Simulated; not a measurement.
# CaF6Pd, a composed functional: a self-consistent calculation at fixed positions

Program: an electronic-structure code (development build), plane waves with its own PAW datasets. The cell is strained, with displaced atoms. It was generated, and needn't be a real material.

## Input

Lengths are in Å, energies in eV and positions fractional. Keys for the starting density, mixing and convergence are left out.

```yaml
crystal:
  lattice:
    - [2.471447, 4.449072, 0.058179]
    - [-2.545946, 4.492084, 0.030008]
    - [-2.494715, 1.559405, 4.855503]
  atoms:
    - { symbol: Ca, position: [0.531959, 0.980472, 0.49468] }
    - { symbol: F, position: [0.210337, 0.855279, 0.775202] }
    - { symbol: F, position: [0.93259, 0.456482, 0.789397] }
    - { symbol: F, position: [0.641428, 0.126126, 0.798297] }
    - { symbol: F, position: [0.696831, 0.215602, 0.171876] }
    - { symbol: F, position: [0.085082, 0.54335, 0.186303] }
    - { symbol: F, position: [0.371968, 0.925325, 0.188183] }
    - { symbol: Pd, position: [0.024377, 0.942183, 0.985521] }
kpoints:
  mp_grid: { grid: [3, 3, 2], shift: [0, 0, 0] }
magnetization:
  spin_polarized: false
scf:
  occupations: { method: fermi_dirac }
hamiltonian:
  pseudopotentials: { kind: paw }
  xc:
    exchange: pbe
    correlation: pbe
    exx: { coeff: 0.478, omega: 0.15 }
basis:
  ecutwfc: 420
```

## Result

The hybrid ran on the mesh above. Its free energy and density were then corrected to a 4×5×4 mesh, by adding the change that a PBE run showed between the two meshes.

- Free energy: -13641.5611 eV per cell, -1705.1951 eV per atom (its zero depends on the PAW datasets)
- Valence electrons: 70
- k-points at the start of the run: 10
- Spin: not polarised

Electrons near each atom are the smooth valence density's integral over a sphere (radii in Å: Ca 1.40, F 0.96, Pd 1.40). The spheres may overlap, only waves up to 11 Å⁻¹ are summed, and the values aren't ionic charges.

| Atom | Electrons |
|---|---|
| Ca 1 | 8.63 |
| F 2 | 7.10 |
| F 3 | 6.76 |
| F 4 | 6.84 |
| F 5 | 6.78 |
| F 6 | 6.93 |
| F 7 | 6.77 |
| Pd 8 | 19.45 |

Long-wave Fourier components of the smooth valence density, as its integral over the cell times exp(-iG·r), in electrons:

| h k l | d, Å | Re | Im |
|---|---|---|---|
| 0 0 1 | 4.854 | 19.6 | 2.11 |
| 1 1 0 | 4.249 | 7.16 | 4.82 |
| 0 1 1 | 4.218 | 5.97 | 3.85 |
| 1 0 0 | 4.184 | 8.87 | -0.94 |
| 1 1 1 | 3.843 | 21.0 | 7.47 |
| 0 1 0 | 3.770 | 21.6 | 2.58 |
| 1 0 -1 | 3.699 | 21.6 | -7.83 |
| 1 0 1 | 2.817 | 13.3 | 2.90 |
| 0 1 2 | 2.807 | 12.1 | 7.18 |
| 1 1 -1 | 2.796 | 14.2 | -0.17 |
| 1 2 1 | 2.581 | -3.07 | 8.29 |
| 2 1 0 | 2.543 | -0.06 | -0.48 |
| 1 -1 -1 | 2.508 | 0.16 | -8.91 |
| 1 1 2 | 2.462 | 4.36 | 3.74 |

This state isn't known to be the ground state.
